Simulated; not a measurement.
# Br10Nb2, r2SCAN: a self-consistent calculation at fixed positions

Program: an electronic-structure code (development build), plane waves with its own PAW datasets. The cell is a slab in vacuum. It was generated, and needn't be a real material.

## Input

Lengths are in Å, energies in eV and positions fractional. Keys for the starting density, mixing and convergence are left out.

```yaml
crystal:
  lattice:
    - [6.321629, 0.0, 0.0]
    - [-2.899336, 6.017139, 0.0]
    - [0.0, 0.0, 24.60517749]
  atoms:
    - { symbol: Br, position: [0.7994, 0.327873, 0.4116986] }
    - { symbol: Br, position: [0.854245, 0.121302, 0.65454425] }
    - { symbol: Br, position: [0.750277, 0.939948, 0.50827693] }
    - { symbol: Br, position: [0.904745, 0.4983, 0.55162172] }
    - { symbol: Br, position: [0.221627, 0.890985, 0.44595941] }
    - { symbol: Br, position: [0.4334, 0.544265, 0.62338104] }
    - { symbol: Nb, position: [0.001539, 0.123698, 0.43780505] }
    - { symbol: Nb, position: [0.628463, 0.306908, 0.62949283] }
    - { symbol: Br, position: [0.231149, 0.252715, 0.34545575] }
    - { symbol: Br, position: [0.712206, 0.819083, 0.37437456] }
    - { symbol: Br, position: [0.341369, 0.404749, 0.47493171] }
    - { symbol: Br, position: [0.320934, 0.02042, 0.58783151] }
kpoints:
  mp_grid: { grid: [3, 3, 1], shift: [0.5, 0.0, 0.0] }
magnetization:
  spin_polarized: false
scf:
  occupations: { method: cold, width: 0.1233 }
  lower_state_search: "off"
hamiltonian:
  pseudopotentials: { kind: paw }
  xc: r2scan
efield:
  axis: 3
  dipole_correction: true
  amplitude: -0.296
basis:
  ecutwfc: 500
```

## Result

- Free energy: -37063.4542 eV per cell, -3088.6212 eV per atom (its zero depends on the PAW datasets)
- Energy extrapolated to zero smearing: -37063.4543 eV per cell
- Valence electrons: 96
- k-points at the start of the run: 5
- Spin: not polarised

Electrons near each atom are the smooth valence density's integral over a sphere (radii in Å: Br 1.40, Nb 1.40). The spheres may overlap, only waves up to 11 Å⁻¹ are summed, and the values aren't ionic charges.

| Atom | Electrons |
|---|---|
| Br 1 | 6.18 |
| Br 2 | 6.19 |
| Br 3 | 6.24 |
| Br 4 | 6.03 |
| Br 5 | 6.12 |
| Br 6 | 6.15 |
| Nb 7 | 11.54 |
| Nb 8 | 11.44 |
| Br 9 | 6.00 |
| Br 10 | 6.02 |
| Br 11 | 6.21 |
| Br 12 | 6.18 |

Long-wave Fourier components of the smooth valence density, as the integral over the cell of the density times exp(-iG·r), in electrons:

| h k l | d, Å | Re | Im |
|---|---|---|---|
| 0 0 1 | 24.605 | -76.8 | 3.49 |
| 0 0 2 | 12.303 | 32.7 | -2.04 |
| 0 0 3 | 8.202 | 7.78 | -5.06 |
| 0 0 4 | 6.151 | -24.1 | 13.8 |
| 0 1 0 | 6.017 | 7.10 | -23.4 |
| 0 1 1 | 5.845 | -2.51 | 11.3 |
| 0 1 -1 | 5.845 | -10.2 | 22.2 |
| 1 0 0 | 5.695 | 2.75 | 8.21 |
| 1 0 1 | 5.548 | -10.7 | -15.5 |
| 1 0 -1 | 5.548 | 2.57 | 4.46 |
| 1 -1 0 | 5.495 | 8.87 | 4.25 |
| 0 1 2 | 5.405 | 1.00 | 7.33 |
| 0 1 -2 | 5.405 | 8.63 | -11.4 |
| 1 -1 1 | 5.363 | 0.38 | -13.2 |

This state isn't known to be the ground state.
